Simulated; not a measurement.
# H3CaNi, r2SCAN0: a self-consistent calculation at fixed positions

Program: an electronic-structure code (development build), plane waves with its own PAW datasets. The cell matches entry 1528847 of the Crystallography Open Database, at 1.008 times its volume per atom.

## Input

Lengths are in Å, energies in eV and positions fractional. Keys for the starting density, mixing and convergence are left out.

```yaml
crystal:
  lattice:
    - [3.55986, 0.0, 0.0]
    - [0.0, 3.55986, 0.0]
    - [0.0, 0.0, 3.55986]
  atoms:
    - { symbol: H, position: [0.5, 0.0, 0.0] }
    - { symbol: H, position: [0.0, 0.5, 0.0] }
    - { symbol: H, position: [0.0, 0.0, 0.5] }
    - { symbol: Ca, position: [0.5, 0.5, 0.5] }
    - { symbol: Ni, position: [0.0, 0.0, 0.0], spin: 2.0 }
kpoints:
  mp_grid: { grid: [5, 5, 5], shift: [0, 0, 0] }
magnetization:
  spin_polarized: true
scf:
  occupations: { method: gaussian, width: 0.0499 }
hamiltonian:
  pseudopotentials: { kind: paw }
  xc: r2scan0
basis:
  ecutwfc: 500
```

## Result

- Free energy: -7714.1607 eV per cell, -1542.8321 eV per atom (its zero depends on the PAW datasets)
- Energy extrapolated to zero smearing: -7714.1607 eV per cell
- Valence electrons: 31
- k-points at the start of the run: 10
- Spin: collinear
- Total spin moment of the cell: about 1.0 μB

Electrons near each atom are the smooth valence density's integral over a sphere (radii in Å: H 0.66, Ca 1.40, Ni 1.38). The spheres may overlap, only waves up to 11 Å⁻¹ are summed, and the values aren't ionic charges. The spin moments are the program's own, from other spheres that don't overlap.

| Atom | Electrons | Spin moment, μB |
|---|---|---|
| H 1 | 0.69 | 0.00 |
| H 2 | 0.70 | 0.01 |
| H 3 | 0.71 | 0.02 |
| Ca 4 | 8.53 | 0.01 |
| Ni 5 | 17.86 | 0.85 |

Long-wave Fourier components of the smooth valence density, as its integral over the cell times exp(-iG·r), in electrons:

| h k l | d, Å | Re | Im |
|---|---|---|---|
| 0 0 1 | 3.560 | 9.15 | 0.00 |
| 0 1 0 | 3.560 | 9.09 | 0.00 |
| 1 0 0 | 3.560 | 9.05 | 0.00 |
| 0 1 1 | 2.517 | 16.6 | 0.00 |
| 0 1 -1 | 2.517 | 16.6 | 0.00 |
| 1 0 1 | 2.517 | 16.5 | 0.00 |
| 1 0 -1 | 2.517 | 16.5 | 0.00 |
| 1 1 0 | 2.517 | 16.5 | 0.00 |
| 1 -1 0 | 2.517 | 16.5 | 0.00 |
| 1 1 1 | 2.055 | 5.56 | 0.00 |
| 1 1 -1 | 2.055 | 5.56 | 0.00 |
| 1 -1 1 | 2.055 | 5.56 | 0.00 |
| 1 -1 -1 | 2.055 | 5.56 | 0.00 |
| 0 0 2 | 1.780 | 13.7 | 0.00 |

This state isn't known to be the ground state.
